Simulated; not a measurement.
# HoCo3B2, r2SCAN: a self-consistent calculation at fixed positions

Program: an electronic-structure code (development build), plane waves with its own PAW datasets. The cell is strained, with displaced atoms. It was generated, and needn't be a real material.

## Input

Lengths are in Å, energies in eV and positions fractional. Keys for the starting density, mixing and convergence are left out.

```yaml
crystal:
  lattice:
    - [4.95008, 0.08131, 0.232288]
    - [-2.404623, 4.363609, -0.150479]
    - [0.139938, -0.023884, 2.922517]
  atoms:
    - { symbol: Ho, position: [0.978388, 0.991891, 0.085396], spin: 4.0 }
    - { symbol: Co, position: [0.502579, 0.998778, 0.481498], spin: 3.0 }
    - { symbol: Co, position: [0.498826, 0.522017, 0.502025], spin: 3.0 }
    - { symbol: Co, position: [0.996776, 0.476162, 0.496462], spin: 3.0 }
    - { symbol: B, position: [0.347479, 0.670405, 0.988166], spin: 0.0 }
    - { symbol: B, position: [0.637113, 0.32704, 0.994852], spin: 0.0 }
kpoints:
  mp_grid: { grid: [4, 4, 6], shift: [0.5, 0.0, 0.5] }
magnetization:
  spin_polarized: true
scf:
  occupations: { method: fermi_dirac }
hamiltonian:
  pseudopotentials: { kind: paw }
  xc: r2scan
basis:
  ecutwfc: 500
```

## Result

- Free energy: -27041.2599 eV per cell, -4506.8767 eV per atom (its zero depends on the PAW datasets)
- Energy extrapolated to zero smearing: -27041.2234 eV per cell
- Valence electrons: 78
- k-points at the start of the run: 48
- Spin: collinear
- Total spin moment of the cell: about 4.3 μB

Electrons near each atom are the smooth valence density's integral over a sphere (radii in Å: Ho 1.40, Co 1.39, B 1.15). The spheres may overlap, only waves up to 11 Å⁻¹ are summed, and the values aren't ionic charges. The spin moments are the program's own, from other spheres that don't overlap.

| Atom | Electrons | Spin moment, μB |
|---|---|---|
| Ho 1 | 19.13 | 3.92 |
| Co 2 | 17.54 | 0.50 |
| Co 3 | 17.77 | -0.54 |
| Co 4 | 17.34 | 0.49 |
| B 5 | 3.30 | -0.01 |
| B 6 | 3.07 | -0.01 |

Long-wave Fourier components of the smooth valence density, as its integral over the cell times exp(-iG·r), in electrons:

| h k l | d, Å | Re | Im |
|---|---|---|---|
| 0 1 0 | 4.402 | 0.24 | 0.78 |
| 1 0 0 | 4.365 | -0.79 | 2.55 |
| 1 -1 0 | 4.242 | 0.10 | 5.69 |
| 0 0 1 | 2.912 | -23.3 | -8.17 |
| 1 1 0 | 2.560 | 2.10 | -1.05 |
| 1 0 1 | 2.511 | 20.9 | -4.12 |
| 1 -1 1 | 2.509 | 21.0 | -6.87 |
| 1 -2 0 | 2.485 | 2.08 | -5.49 |
| 2 -1 0 | 2.466 | 1.86 | 1.71 |
| 0 1 -1 | 2.450 | 19.8 | 7.66 |
| 0 1 1 | 2.409 | 19.9 | -6.47 |
| 1 0 -1 | 2.343 | 18.3 | 5.62 |
| 1 -1 -1 | 2.306 | 18.8 | 1.45 |
| 0 2 0 | 2.201 | 39.5 | 1.38 |

This state isn't known to be the ground state. An open f shell has many self-consistent states, and a run often ends in a higher one.
